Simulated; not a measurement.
# Se2F2S2, PBE0: a self-consistent calculation at fixed positions

Program: an electronic-structure code (development build), plane waves with its own PAW datasets. The cell is a known structure type with other elements put in, at an estimated volume. It was generated, and needn't be a real material.

## Input

Lengths are in Å, energies in eV and positions fractional. Keys for the starting density, mixing and convergence are left out.

```yaml
crystal:
  lattice:
    - [3.852598, 0.0, 0.0]
    - [0.0, 3.852598, 0.0]
    - [0.0, 0.0, 6.773385]
  atoms:
    - { symbol: Se, position: [0.25, 0.25, 0.2303] }
    - { symbol: Se, position: [0.75, 0.75, 0.7697] }
    - { symbol: F, position: [0.75, 0.25, 0.0] }
    - { symbol: F, position: [0.25, 0.75, 0.0] }
    - { symbol: S, position: [0.25, 0.25, 0.6478] }
    - { symbol: S, position: [0.75, 0.75, 0.3522] }
kpoints:
  mp_grid: { grid: [3, 3, 2], shift: [0, 0, 0] }
magnetization:
  spin_polarized: false
scf:
  occupations: { method: gaussian, width: 0.0743 }
hamiltonian:
  pseudopotentials: { kind: paw }
  xc: pbe0
basis:
  ecutwfc: 420
```

## Result

The hybrid ran on the mesh above. Its free energy and density were then corrected to a 5×5×3 mesh, by adding the change that a PBE run showed between the two meshes.

- Free energy: -14354.9922 eV per cell, -2392.4987 eV per atom (its zero depends on the PAW datasets)
- Valence electrons: 58
- k-points at the start of the run: 6
- Spin: not polarised

Electrons near each atom are the smooth valence density's integral over a sphere (radii in Å: Se 1.40, F 0.96, S 1.32). The spheres may overlap, only waves up to 11 Å⁻¹ are summed, and the values aren't ionic charges.

| Atom | Electrons |
|---|---|
| Se 1 | 14.32 |
| Se 2 | 14.32 |
| F 3 | 6.65 |
| F 4 | 6.65 |
| S 5 | 4.91 |
| S 6 | 4.91 |

Long-wave Fourier components of the smooth valence density, as its integral over the cell times exp(-iG·r), in electrons:

| h k l | d, Å | Re | Im |
|---|---|---|---|
| 0 0 1 | 6.773 | 10.9 | 0.00 |
| 0 0 2 | 3.387 | -12.3 | 0.00 |
| 0 1 1 | 3.349 | -17.8 | 0.00 |
| 0 1 -1 | 3.349 | 17.8 | 0.00 |
| 1 0 1 | 3.349 | -17.8 | 0.00 |
| 1 0 -1 | 3.349 | 17.8 | 0.00 |
| 1 1 0 | 2.724 | -13.6 | 0.00 |
| 1 -1 0 | 2.724 | 13.6 | 0.00 |
| 0 1 2 | 2.544 | -7.92 | 0.00 |
| 0 1 -2 | 2.544 | 7.92 | 0.00 |
| 1 0 2 | 2.544 | -7.92 | 0.00 |
| 1 0 -2 | 2.544 | 7.92 | 0.00 |
| 1 1 1 | 2.527 | 9.70 | 0.00 |
| 1 1 -1 | 2.527 | 9.70 | 0.00 |

This state isn't known to be the ground state.
